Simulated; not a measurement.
# Hg6V8, r2SCAN: a self-consistent calculation at fixed positions

Program: an electronic-structure code (development build), plane waves with its own PAW datasets. The cell is a known structure type with other elements put in, at an estimated volume. It was generated, and needn't be a real material.

## Input

Lengths are in Å, energies in eV and positions fractional. Keys for the starting density, mixing and convergence are left out.

```yaml
crystal:
  lattice:
    - [0.0, 3.583393, 0.0]
    - [7.248058, -1.791696, 0.0]
    - [1.779983, 0.0, -9.584297]
  atoms:
    - { symbol: Hg, position: [0.06945, 0.1389, 0.73377] }
    - { symbol: Hg, position: [0.93055, 0.8611, 0.26623] }
    - { symbol: V, position: [0.0, 0.0, 0.0] }
    - { symbol: Hg, position: [0.82122, 0.64244, 0.65173] }
    - { symbol: Hg, position: [0.17878, 0.35756, 0.34827] }
    - { symbol: V, position: [0.0, 0.0, 0.5] }
    - { symbol: V, position: [0.4382, 0.8764, 0.72691] }
    - { symbol: V, position: [0.5618, 0.1236, 0.27309] }
    - { symbol: V, position: [0.22512, 0.45024, 0.82253] }
    - { symbol: V, position: [0.77488, 0.54976, 0.17747] }
    - { symbol: Hg, position: [0.35916, 0.71832, 0.98957] }
    - { symbol: Hg, position: [0.64084, 0.28168, 0.01043] }
    - { symbol: V, position: [0.65796, 0.31592, 0.5556] }
    - { symbol: V, position: [0.34204, 0.68408, 0.4444] }
kpoints:
  mp_grid: { grid: [5, 3, 2], shift: [0.5, 0.5, 0.5] }
magnetization:
  spin_polarized: false
scf:
  occupations: { method: fermi_dirac }
  lower_state_search: "off"
hamiltonian:
  pseudopotentials: { kind: paw }
  xc: r2scan
basis:
  ecutwfc: 500
```

## Result

- Free energy: -106291.6761 eV per cell, -7592.2626 eV per atom (its zero depends on the PAW datasets)
- Energy extrapolated to zero smearing: -106291.3588 eV per cell
- Valence electrons: 224
- k-points at the start of the run: 15
- Spin: not polarised

Electrons near each atom are the smooth valence density's integral over a sphere (radii in Å: Hg 1.40, V 1.40). The spheres may overlap, only waves up to 11 Å⁻¹ are summed, and the values aren't ionic charges.

| Atom | Electrons |
|---|---|
| Hg 1 | 19.07 |
| Hg 2 | 19.07 |
| V 3 | 11.99 |
| Hg 4 | 19.04 |
| Hg 5 | 19.04 |
| V 6 | 12.10 |
| V 7 | 12.12 |
| V 8 | 12.12 |
| V 9 | 12.05 |
| V 10 | 12.05 |
| Hg 11 | 18.87 |
| Hg 12 | 18.87 |
| V 13 | 11.99 |
| V 14 | 11.99 |

Long-wave Fourier components of the smooth valence density, as its integral over the cell times exp(-iG·r), in electrons:

| h k l | d, Å | Re | Im |
|---|---|---|---|
| 0 0 1 | 9.584 | -3.91 | 0.00 |
| 0 1 0 | 7.126 | 1.96 | 0.00 |
| 0 1 1 | 6.295 | -0.07 | 0.00 |
| 0 1 -1 | 5.276 | 0.39 | 0.00 |
| 0 0 2 | 4.792 | -6.21 | 0.00 |
| 0 1 2 | 4.363 | 4.05 | 0.00 |
| 0 1 -2 | 3.678 | -17.0 | 0.00 |
| 0 2 0 | 3.563 | -15.8 | 0.00 |
| 0 2 1 | 3.559 | 14.5 | 0.00 |
| 1 0 0 | 3.475 | 13.8 | 0.00 |
| 1 -1 0 | 3.475 | 13.8 | 0.00 |
| 1 0 1 | 3.315 | -3.31 | 0.00 |
| 1 -1 -1 | 3.315 | -3.31 | 0.00 |
| 1 0 -1 | 3.221 | -23.3 | 0.00 |

This state isn't known to be the ground state.
